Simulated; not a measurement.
# Hf, r2SCAN: a self-consistent calculation at fixed positions

Program: an electronic-structure code (development build), plane waves with its own PAW datasets. The system is an isolated atom, molecule or cluster in a periodic box.

## Input

Lengths are in Å, energies in eV and positions fractional. Keys for the starting density, mixing and convergence are left out.

```yaml
crystal:
  lattice:
    - [10.646076, 0.0, 0.0]
    - [0.0, 10.800511, 0.0]
    - [0.0, 0.0, 8.971368]
  atoms:
    - { symbol: Hf, position: [0.02175, 0.169793, 0.717957] }
kpoints:
  mp_grid: { grid: [1, 1, 1], shift: [0.0, 0.0, 0.0] }
magnetization:
  spin_polarized: false
scf:
  occupations: { method: fermi_dirac }
  lower_state_search: "off"
hamiltonian:
  pseudopotentials: { kind: paw }
  xc: r2scan
basis:
  ecutwfc: 500
```

## Result

- Free energy: -15725.4520 eV per cell, -15725.4520 eV per atom (its zero depends on the PAW datasets)
- Energy extrapolated to zero smearing: -15725.2019 eV per cell
- Valence electrons: 26
- k-points at the start of the run: 1
- Spin: not polarised

Electrons near each atom are the smooth valence density's integral over a sphere (radii in Å: Hf 1.40). The spheres may overlap, only waves up to 11 Å⁻¹ are summed, and the values aren't ionic charges.

| Atom | Electrons |
|---|---|
| Hf 1 | 23.66 |

Long-wave Fourier components of the smooth valence density, as its integral over the cell times exp(-iG·r), in electrons:

| h k l | d, Å | Re | Im |
|---|---|---|---|
| 0 1 0 | 10.800 | 12.0 | -21.8 |
| 1 0 0 | 10.646 | 24.7 | -3.39 |
| 0 0 1 | 8.971 | -4.89 | 24.0 |
| 1 1 0 | 7.582 | 8.60 | -22.3 |
| 1 -1 0 | 7.582 | 14.3 | 19.2 |
| 0 1 1 | 6.901 | 17.9 | 15.3 |
| 0 1 -1 | 6.901 | -22.5 | -7.02 |
| 1 0 1 | 6.860 | -1.52 | 23.5 |
| 1 0 -1 | 6.860 | -7.81 | -22.2 |
| 1 1 1 | 5.791 | 19.1 | 12.2 |
| 1 1 -1 | 5.791 | -22.4 | -3.75 |
| 1 -1 1 | 5.791 | -20.6 | 9.66 |
| 1 -1 -1 | 5.791 | 15.1 | -16.9 |
| 0 2 0 | 5.400 | -11.9 | -18.9 |

This state isn't known to be the ground state.
